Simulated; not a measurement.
# Sr2Cu3S2O2, BLYP +U: a self-consistent calculation at fixed positions

Program: an electronic-structure code (development build), plane waves with its own PAW datasets. The cell matches entry 1521705 of the Crystallography Open Database, at 1.048 times its volume per atom.

## Input

Lengths are in Å, energies in eV and positions fractional. Keys for the starting density, mixing and convergence are left out.

```yaml
crystal:
  lattice:
    - [-1.99202584, 1.99202584, 9.25758414]
    - [1.99202584, -1.99202584, 9.25758414]
    - [1.99202584, 1.99202584, -9.25758414]
  atoms:
    - { symbol: Sr, position: [0.5921, 0.5921, 0.0] }
    - { symbol: Sr, position: [0.4079, 0.4079, 0.0] }
    - { symbol: Cu, position: [0.0, 0.0, 0.0] }
    - { symbol: S, position: [0.171, 0.171, 0.0] }
    - { symbol: S, position: [0.829, 0.829, 0.0] }
    - { symbol: Cu, position: [0.25, 0.75, 0.5] }
    - { symbol: Cu, position: [0.75, 0.25, 0.5] }
    - { symbol: O, position: [0.0, 0.5, 0.5] }
    - { symbol: O, position: [0.5, 0.0, 0.5] }
kpoints:
  mp_grid: { grid: [5, 5, 6], shift: [0.5, 0.5, 0.0] }
magnetization:
  spin_polarized: true
scf:
  occupations: { method: fermi_dirac }
hamiltonian:
  pseudopotentials: { kind: paw }
  xc: blyp
  hubbard: { projectors: atomic, sites: [{ species: Cu, l: d, u_eff: 2.75 }] }
basis:
  ecutwfc: 420
```

## Result

- Free energy: -29974.4557 eV per cell, -3330.4951 eV per atom (its zero depends on the PAW datasets)
- Energy extrapolated to zero smearing: -29974.4297 eV per cell
- Valence electrons: 101
- k-points at the start of the run: 48
- Spin: collinear, with every site's spin moment under 0.01 μB

Electrons near each atom are the smooth valence density's integral over a sphere (radii in Å: Sr 1.40, Cu 1.40, S 1.32, O 0.95). The spheres may overlap, only waves up to 11 Å⁻¹ are summed, and the values aren't ionic charges.

| Atom | Electrons |
|---|---|
| Sr 1 | 8.11 |
| Sr 2 | 8.11 |
| Cu 3 | 18.90 |
| S 4 | 5.43 |
| S 5 | 5.43 |
| Cu 6 | 18.47 |
| Cu 7 | 18.47 |
| O 8 | 5.67 |
| O 9 | 5.67 |

Long-wave Fourier components of the smooth valence density, as its integral over the cell times exp(-iG·r), in electrons:

| h k l | d, Å | Re | Im |
|---|---|---|---|
| 1 1 -1 | 9.258 | -5.47 | 0.00 |
| 2 2 -2 | 4.629 | 48.5 | 0.00 |
| 1 0 -1 | 3.895 | 9.47 | 0.00 |
| 0 1 0 | 3.895 | 9.47 | 0.00 |
| 0 1 -1 | 3.895 | 9.47 | 0.00 |
| 1 0 0 | 3.895 | 9.47 | 0.00 |
| 2 1 -2 | 3.347 | 10.5 | 0.00 |
| 1 2 -2 | 3.347 | 10.5 | 0.00 |
| 1 2 -1 | 3.347 | 10.5 | 0.00 |
| 2 1 -1 | 3.347 | 10.5 | 0.00 |
| 3 3 -3 | 3.086 | -9.23 | 0.00 |
| 0 0 1 | 2.817 | -9.63 | 0.00 |
| 1 -1 0 | 2.817 | -9.63 | 0.00 |
| 2 3 -3 | 2.712 | 24.4 | 0.00 |

This state isn't known to be the ground state.
